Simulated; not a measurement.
# SnLuAuEuSi2Al2, PBE +U: a self-consistent calculation at fixed positions

Program: an electronic-structure code (development build), plane waves with its own PAW datasets. The cell is a stack of two films. It was generated, and needn't be a real material.

## Input

Lengths are in Å, energies in eV and positions fractional. Keys for the starting density, mixing and convergence are left out.

```yaml
crystal:
  lattice:
    - [7.639887, -0.061095, -0.120064]
    - [-0.634741, -4.332288, -0.049739]
    - [-0.094923, 0.084499, 6.166904]
  atoms:
    - { symbol: Sn, position: [0.842033, 0.81429, 0.099666] }
    - { symbol: Lu, position: [0.568197, 0.178565, 0.261574] }
    - { symbol: Au, position: [0.199039, 0.995557, 0.175093] }
    - { symbol: Eu, position: [0.392255, 0.643414, 0.720977] }
    - { symbol: Si, position: [0.651867, 0.132853, 0.909626] }
    - { symbol: Si, position: [0.140987, 0.112558, 0.546335] }
    - { symbol: Al, position: [0.040375, 0.145946, 0.889271] }
    - { symbol: Al, position: [0.789502, 0.14392, 0.522588] }
kpoints:
  mp_grid: { grid: [3, 4, 3], shift: [0.5, 0.5, 0.5] }
magnetization:
  spin_polarized: true
scf:
  occupations: { method: fermi_dirac }
hamiltonian:
  pseudopotentials: { kind: paw }
  xc: pbe
  hubbard:
    projectors: atomic
    sites: [{ species: Eu, l: f, u: 7.65, j: 0.75 }]
basis:
  ecutwfc: 420
```

## Result

- Free energy: -45014.2881 eV per cell, -5626.7860 eV per atom (its zero depends on the PAW datasets)
- Energy extrapolated to zero smearing: -45014.2077 eV per cell
- Valence electrons: 89
- k-points at the start of the run: 18
- Spin: collinear
- Total spin moment of the cell: about 7.3 μB

Electrons near each atom are the smooth valence density's integral over a sphere (radii in Å: Sn 1.40, Lu 1.40, Au 1.40, Eu 1.40, Si 1.40, Al 1.40). The spheres may overlap, only waves up to 11 Å⁻¹ are summed, and the values aren't ionic charges. The spin moments are the program's own, from other spheres that don't overlap.

| Atom | Electrons | Spin moment, μB |
|---|---|---|
| Sn 1 | 12.46 | 0.00 |
| Lu 2 | 23.29 | 0.02 |
| Au 3 | 18.03 | 0.00 |
| Eu 4 | 14.86 | 6.88 |
| Si 5 | 3.60 | 0.00 |
| Si 6 | 3.38 | 0.01 |
| Al 7 | 2.55 | 0.00 |
| Al 8 | 2.19 | 0.00 |

Eigenvalues of the Hubbard occupation matrices (spin up; spin down):

- Eu 4 4f: 0.99 0.99 0.99 1.00 1.00 1.00 1.00; 0.00 0.00 0.00 0.00 0.00 0.00 0.00

Long-wave Fourier components of the smooth valence density, as its integral over the cell times exp(-iG·r), in electrons:

| h k l | d, Å | Re | Im |
|---|---|---|---|
| 1 0 0 | 7.565 | -17.5 | -4.12 |
| 0 0 1 | 6.163 | 12.3 | -26.1 |
| 1 0 -1 | 4.861 | -0.37 | 1.50 |
| 1 0 1 | 4.699 | 16.8 | 5.12 |
| 0 1 0 | 4.336 | 25.0 | -3.77 |
| 1 -1 0 | 4.007 | -1.29 | -14.6 |
| 2 0 0 | 3.782 | -1.06 | -6.37 |
| 0 1 -1 | 3.593 | 28.2 | 34.6 |
| 1 1 0 | 3.557 | 11.2 | 11.2 |
| 0 1 1 | 3.502 | -9.26 | -20.5 |
| 1 -1 1 | 3.370 | -26.1 | -2.21 |
| 1 -1 -1 | 3.349 | 42.4 | -13.4 |
| 2 0 -1 | 3.275 | 16.8 | 0.16 |
| 2 0 1 | 3.175 | -31.5 | 3.36 |

This state isn't known to be the ground state.
